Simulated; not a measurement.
# Pb, PBE: a self-consistent calculation at fixed positions

Program: an electronic-structure code (development build), plane waves with its own PAW datasets. The cell is a known structure type with other elements put in, then strained and with its atoms displaced. It was generated, and needn't be a real material.

## Input

Lengths are in Å, energies in eV and positions fractional. Keys for the starting density, mixing and convergence are left out.

```yaml
crystal:
  lattice:
    - [-2.135805, 2.216878, 1.796609]
    - [2.132556, -2.149917, 1.711504]
    - [2.115749, 2.129861, -1.715442]
  atoms:
    - { symbol: Pb, position: [0.059952, 0.150225, 0.923026] }
kpoints:
  mp_grid: { grid: [6, 7, 6], shift: [0.0, 0.0, 0.0] }
magnetization:
  spin_polarized: false
scf:
  occupations: { method: fermi_dirac }
  lower_state_search: "off"
hamiltonian:
  pseudopotentials: { kind: paw }
  xc: pbe
basis:
  ecutwfc: 420
```

## Result

- Free energy: -11906.3847 eV per cell, -11906.3847 eV per atom (its zero depends on the PAW datasets)
- Energy extrapolated to zero smearing: -11906.3748 eV per cell
- Valence electrons: 14
- k-points at the start of the run: 128
- Spin: not polarised

Electrons near each atom are the smooth valence density's integral over a sphere (radii in Å: Pb 1.40). The spheres may overlap, only waves up to 11 Å⁻¹ are summed, and the values aren't ionic charges.

| Atom | Electrons |
|---|---|
| Pb 1 | 11.94 |

Long-wave Fourier components of the smooth valence density, as its integral over the cell times exp(-iG·r), in electrons:

| h k l | d, Å | Re | Im |
|---|---|---|---|
| 1 -1 0 | 3.051 | 6.39 | 4.07 |
| 0 0 1 | 3.023 | 6.64 | 3.49 |
| 1 0 0 | 2.780 | 6.37 | -2.52 |
| 1 0 -1 | 2.706 | 4.33 | -5.03 |
| 0 1 0 | 2.702 | 3.88 | -5.35 |
| 0 1 -1 | 2.679 | 0.94 | -6.48 |
| 1 -1 1 | 2.172 | 2.43 | 4.25 |
| 1 -1 -1 | 2.124 | 4.71 | 0.39 |
| 1 1 -1 | 1.753 | -0.76 | -3.21 |
| 2 -1 0 | 1.724 | 3.13 | 0.60 |
| 1 0 1 | 1.712 | 3.12 | 0.34 |
| 2 -1 -1 | 1.694 | 2.93 | -0.89 |
| 0 1 1 | 1.682 | 2.70 | -1.34 |
| 1 -2 1 | 1.674 | -1.23 | 2.72 |

This state isn't known to be the ground state.
